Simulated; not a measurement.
# H2O2TiC2, r2SCAN: a self-consistent calculation at fixed positions

Program: an electronic-structure code (development build), plane waves with its own PAW datasets. The cell is a known structure type with other elements put in, at an estimated volume. It was generated, and needn't be a real material.

## Input

Lengths are in Å, energies in eV and positions fractional. Keys for the starting density, mixing and convergence are left out.

```yaml
crystal:
  lattice:
    - [2.708107, 0.0, 0.0]
    - [-1.354049, 2.345289, 0.0]
    - [0.0, 0.0, 28.477312]
  atoms:
    - { symbol: H, position: [0.66667, 0.33333, 0.38552] }
    - { symbol: O, position: [0.66667, 0.33333, 0.41882] }
    - { symbol: Ti, position: [0.0, 0.0, 0.45953], spin: 0.75 }
    - { symbol: O, position: [0.33333, 0.66667, 0.49966] }
    - { symbol: H, position: [0.33333, 0.66667, 0.53303] }
    - { symbol: C, position: [0.0, 0.0, 0.61502] }
    - { symbol: C, position: [0.66667, 0.33333, 0.61502] }
kpoints:
  mp_grid: { grid: [8, 8, 1], shift: [0.0, 0.0, 0.5] }
magnetization:
  spin_polarized: true
  magnetic_field: -4.33
scf:
  occupations: { method: gaussian, width: 0.1119 }
hamiltonian:
  pseudopotentials: { kind: paw }
  xc: r2scan
basis:
  ecutwfc: 500
```

## Result

- Free energy: -4177.2874 eV per cell, -596.7553 eV per atom (its zero depends on the PAW datasets)
- Energy extrapolated to zero smearing: -4177.2819 eV per cell
- Valence electrons: 34
- k-points at the start of the run: 10
- Spin: collinear
- Total spin moment of the cell: about -0.2 μB

Electrons near each atom are the smooth valence density's integral over a sphere (radii in Å: H 0.66, O 0.95, Ti 1.40, C 1.06). The spheres may overlap, only waves up to 11 Å⁻¹ are summed, and the values aren't ionic charges. The spin moments are the program's own, from other spheres that don't overlap.

| Atom | Electrons | Spin moment, μB |
|---|---|---|
| H 1 | 1.10 | 0.00 |
| O 2 | 6.09 | 0.00 |
| Ti 3 | 12.67 | -0.10 |
| O 4 | 6.10 | 0.00 |
| H 5 | 1.08 | 0.00 |
| C 6 | 4.14 | 0.00 |
| C 7 | 4.14 | 0.00 |

Long-wave Fourier components of the smooth valence density, as its integral over the cell times exp(-iG·r), in electrons:

| h k l | d, Å | Re | Im |
|---|---|---|---|
| 0 0 1 | 28.477 | -30.4 | -1.10 |
| 0 0 2 | 14.239 | 21.2 | 3.58 |
| 0 0 3 | 9.492 | -10.2 | -7.67 |
| 0 0 4 | 7.119 | 1.59 | 12.2 |
| 0 0 5 | 5.696 | 2.39 | -15.0 |
| 0 0 6 | 4.746 | -1.94 | 14.6 |
| 0 0 7 | 4.068 | -0.82 | -10.8 |
| 0 0 8 | 3.560 | 3.37 | 5.14 |
| 0 0 9 | 3.164 | -4.09 | 0.22 |
| 0 0 10 | 2.848 | 2.85 | -3.41 |
| 0 0 11 | 2.589 | -0.63 | 3.81 |
| 0 0 12 | 2.373 | -1.29 | -2.13 |
| 0 1 0 | 2.345 | 2.64 | -1.45 |
| 1 0 0 | 2.345 | 2.64 | 1.45 |

This state isn't known to be the ground state.
